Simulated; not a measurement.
# V7TaSe8, r2SCAN: a self-consistent calculation at fixed positions

Program: an electronic-structure code (development build), plane waves with its own PAW datasets. The cell is a crystal's, with a point defect. It was generated, and needn't be a real material.

## Input

Lengths are in Å, energies in eV and positions fractional. Keys for the starting density, mixing and convergence are left out.

```yaml
crystal:
  lattice:
    - [3.671057, 6.212314, 0.008423]
    - [-3.723908, 6.242827, 0.053893]
    - [-0.037958, 0.030034, 6.006222]
  atoms:
    - { symbol: V, position: [0.998933, 0.029059, 0.018546], spin: 2.0 }
    - { symbol: V, position: [0.982632, 0.540848, 0.989595], spin: -2.0 }
    - { symbol: V, position: [0.47279, 0.045788, 0.009056], spin: -2.0 }
    - { symbol: Ta, position: [0.496149, 0.454409, 0.00427] }
    - { symbol: V, position: [0.014091, 0.001568, 0.50662], spin: -2.0 }
    - { symbol: V, position: [0.956023, 0.505972, 0.512706], spin: 2.0 }
    - { symbol: V, position: [0.50927, 0.018794, 0.513631], spin: 2.0 }
    - { symbol: V, position: [0.498699, 0.499731, 0.474665], spin: -2.0 }
    - { symbol: Se, position: [0.135837, 0.177314, 0.288699] }
    - { symbol: Se, position: [0.182498, 0.630158, 0.263858] }
    - { symbol: Se, position: [0.677069, 0.165224, 0.245529] }
    - { symbol: Se, position: [0.709808, 0.651536, 0.253229] }
    - { symbol: Se, position: [0.331283, 0.311961, 0.748344] }
    - { symbol: Se, position: [0.312393, 0.836023, 0.739953] }
    - { symbol: Se, position: [0.84999, 0.323807, 0.725563] }
    - { symbol: Se, position: [0.84036, 0.82294, 0.739453] }
kpoints:
  mp_grid: { grid: [3, 3, 3], shift: [0.5, 0.0, 0.5] }
magnetization:
  spin_polarized: true
scf:
  occupations: { method: fermi_dirac }
hamiltonian:
  pseudopotentials: { kind: paw }
  xc: r2scan
total_charge: -1
basis:
  ecutwfc: 500
```

## Result

- Free energy: -74183.5193 eV per cell, -4636.4700 eV per atom (its zero depends on the PAW datasets)
- Energy extrapolated to zero smearing: -74183.4195 eV per cell
- Valence electrons: 233
- k-points at the start of the run: 14
- Spin: collinear

Electrons near each atom are the smooth valence density's integral over a sphere (radii in Å: V 1.40, Ta 1.40, Se 1.40). The spheres may overlap, only waves up to 11 Å⁻¹ are summed, and the values aren't ionic charges. The spin moments are the program's own, from other spheres that don't overlap.

| Atom | Electrons | Spin moment, μB |
|---|---|---|
| V 1 | 12.23 | 2.19 |
| V 2 | 12.40 | -2.04 |
| V 3 | 12.21 | -1.99 |
| Ta 4 | 11.48 | 0.72 |
| V 5 | 12.55 | -1.96 |
| V 6 | 12.80 | 1.80 |
| V 7 | 12.25 | 2.15 |
| V 8 | 12.27 | -2.05 |
| Se 9 | 15.51 | -0.01 |
| Se 10 | 15.47 | -0.01 |
| Se 11 | 15.67 | 0.02 |
| Se 12 | 15.54 | 0.01 |
| Se 13 | 15.62 | 0.01 |
| Se 14 | 15.35 | 0.01 |
| Se 15 | 15.57 | 0.02 |
| Se 16 | 15.48 | 0.01 |

Long-wave Fourier components of the smooth valence density, as its integral over the cell times exp(-iG·r), in electrons:

| h k l | d, Å | Re | Im |
|---|---|---|---|
| 0 1 0 | 6.381 | -2.03 | -10.7 |
| 1 0 0 | 6.335 | 9.44 | 2.61 |
| 1 1 0 | 6.227 | -3.34 | 2.93 |
| 0 0 1 | 6.006 | -9.39 | -0.72 |
| 0 1 1 | 4.408 | -1.34 | 4.09 |
| 1 0 -1 | 4.371 | -7.11 | -2.06 |
| 1 0 1 | 4.346 | 1.97 | -0.34 |
| 1 1 1 | 4.344 | 0.09 | 4.92 |
| 0 1 -1 | 4.339 | 3.29 | -7.97 |
| 1 1 -1 | 4.301 | -3.35 | 13.7 |
| 1 -1 0 | 3.697 | -0.14 | -11.3 |
| 1 2 0 | 3.633 | 2.76 | -7.66 |
| 2 1 0 | 3.607 | 2.14 | -22.1 |
| 0 2 0 | 3.191 | 19.8 | -16.2 |

This state isn't known to be the ground state.
